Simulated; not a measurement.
# KBr, r2SCAN: a self-consistent calculation at fixed positions

Program: an electronic-structure code (development build), plane waves with its own PAW datasets. The cell is a known structure type with other elements put in, then strained and with its atoms displaced. It was generated, and needn't be a real material.

## Input

Lengths are in Å, energies in eV and positions fractional. Keys for the starting density, mixing and convergence are left out.

```yaml
crystal:
  lattice:
    - [-0.01331, 3.32454, 3.212483]
    - [3.32823, -0.062686, 3.261858]
    - [3.31769, 3.363376, -0.052146]
  atoms:
    - { symbol: K, position: [0.01762, 0.949348, 0.022247] }
    - { symbol: Br, position: [0.48056, 0.524978, 0.55824] }
kpoints:
  mp_grid: { grid: [5, 5, 5], shift: [0.0, 0.0, 0.5] }
magnetization:
  spin_polarized: false
scf:
  occupations: { method: fermi_dirac }
  lower_state_search: "off"
hamiltonian:
  pseudopotentials: { kind: paw }
  xc: r2scan
basis:
  ecutwfc: 500
```

## Result

- Free energy: -4339.1995 eV per cell, -2169.5997 eV per atom (its zero depends on the PAW datasets)
- Energy extrapolated to zero smearing: -4339.1995 eV per cell
- Valence electrons: 16
- k-points at the start of the run: 63
- Spin: not polarised

Electrons near each atom are the smooth valence density's integral over a sphere (radii in Å: K 1.40, Br 1.40). The spheres may overlap, only waves up to 11 Å⁻¹ are summed, and the values aren't ionic charges.

| Atom | Electrons |
|---|---|
| K 1 | 7.83 |
| Br 2 | 6.13 |

Long-wave Fourier components of the smooth valence density, as its integral over the cell times exp(-iG·r), in electrons:

| h k l | d, Å | Re | Im |
|---|---|---|---|
| 0 1 0 | 3.882 | 1.59 | 2.59 |
| 0 0 1 | 3.867 | 2.07 | 0.67 |
| 1 0 0 | 3.806 | 1.86 | -1.18 |
| 1 1 1 | 3.786 | 2.20 | 2.03 |
| 1 0 1 | 3.374 | 8.85 | -2.24 |
| 0 1 1 | 3.330 | 8.43 | -0.78 |
| 1 1 0 | 3.262 | 8.67 | 0.99 |
| 0 1 -1 | 2.382 | 5.06 | 2.06 |
| 1 -1 0 | 2.378 | 5.07 | -1.18 |
| 1 1 2 | 2.361 | 4.96 | -1.35 |
| 1 0 -1 | 2.331 | 5.09 | 0.80 |
| 1 2 1 | 2.329 | 4.75 | 0.64 |
| 2 1 1 | 2.310 | 5.12 | -0.56 |
| 1 -1 1 | 2.047 | 1.78 | -1.60 |

This state isn't known to be the ground state.
